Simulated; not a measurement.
# GaTiFe2, HSE06: a self-consistent calculation at fixed positions

Program: an electronic-structure code (development build), plane waves with its own PAW datasets. The cell matches entry 1524873 of the Crystallography Open Database, at 1.040 times its volume per atom.

## Input

Lengths are in Å, energies in eV and positions fractional. Keys for the starting density, mixing and convergence are left out.

```yaml
crystal:
  lattice:
    - [0.0, 2.965567, 2.965567]
    - [2.965567, 0.0, 2.965567]
    - [2.965567, 2.965567, 0.0]
  atoms:
    - { symbol: Ga, position: [0.0, 0.0, 0.0] }
    - { symbol: Ti, position: [0.5, 0.5, 0.5], spin: 1.0 }
    - { symbol: Fe, position: [0.25, 0.25, 0.25], spin: 4.0 }
    - { symbol: Fe, position: [0.75, 0.75, 0.75], spin: 4.0 }
kpoints:
  mp_grid: { grid: [5, 5, 5], shift: [0, 0, 0] }
magnetization:
  spin_polarized: true
scf:
  occupations: { method: gaussian, width: 0.0291 }
hamiltonian:
  pseudopotentials: { kind: paw }
  xc: hse06
basis:
  ecutwfc: 420
```

## Result

- Free energy: -15241.1831 eV per cell, -3810.2958 eV per atom (its zero depends on the PAW datasets)
- Energy extrapolated to zero smearing: -15241.1829 eV per cell
- Valence electrons: 57
- k-points at the start of the run: 10
- Spin: collinear
- Total spin moment of the cell: about 4.0 μB

Electrons near each atom are the smooth valence density's integral over a sphere (radii in Å: Ga 1.40, Ti 1.40, Fe 1.40). The spheres may overlap, only waves up to 11 Å⁻¹ are summed, and the values aren't ionic charges. The spin moments are the program's own, from other spheres that don't overlap.

| Atom | Electrons | Spin moment, μB |
|---|---|---|
| Ga 1 | 12.60 | -0.04 |
| Ti 2 | 11.21 | -1.16 |
| Fe 3 | 15.88 | 2.87 |
| Fe 4 | 15.88 | 2.87 |

Long-wave Fourier components of the smooth valence density, as the integral over the cell of the density times exp(-iG·r), in electrons:

| h k l | d, Å | Re | Im |
|---|---|---|---|
| 0 0 1 | 3.424 | 1.71 | 0.00 |
| 0 1 0 | 3.424 | 1.70 | 0.00 |
| 1 0 0 | 3.424 | 1.70 | 0.00 |
| 1 1 1 | 3.424 | 1.70 | 0.00 |
| 0 1 1 | 2.966 | -6.40 | 0.00 |
| 1 0 1 | 2.966 | -6.40 | 0.00 |
| 1 1 0 | 2.966 | -6.40 | 0.00 |
| 0 1 -1 | 2.097 | 29.7 | 0.00 |
| 1 0 -1 | 2.097 | 29.7 | 0.00 |
| 1 1 2 | 2.097 | 29.7 | 0.00 |
| 1 2 1 | 2.097 | 29.8 | 0.00 |
| 1 -1 0 | 2.097 | 29.8 | 0.00 |
| 2 1 1 | 2.097 | 29.8 | 0.00 |
| 0 1 2 | 1.788 | 2.22 | 0.00 |

This state isn't known to be the ground state.
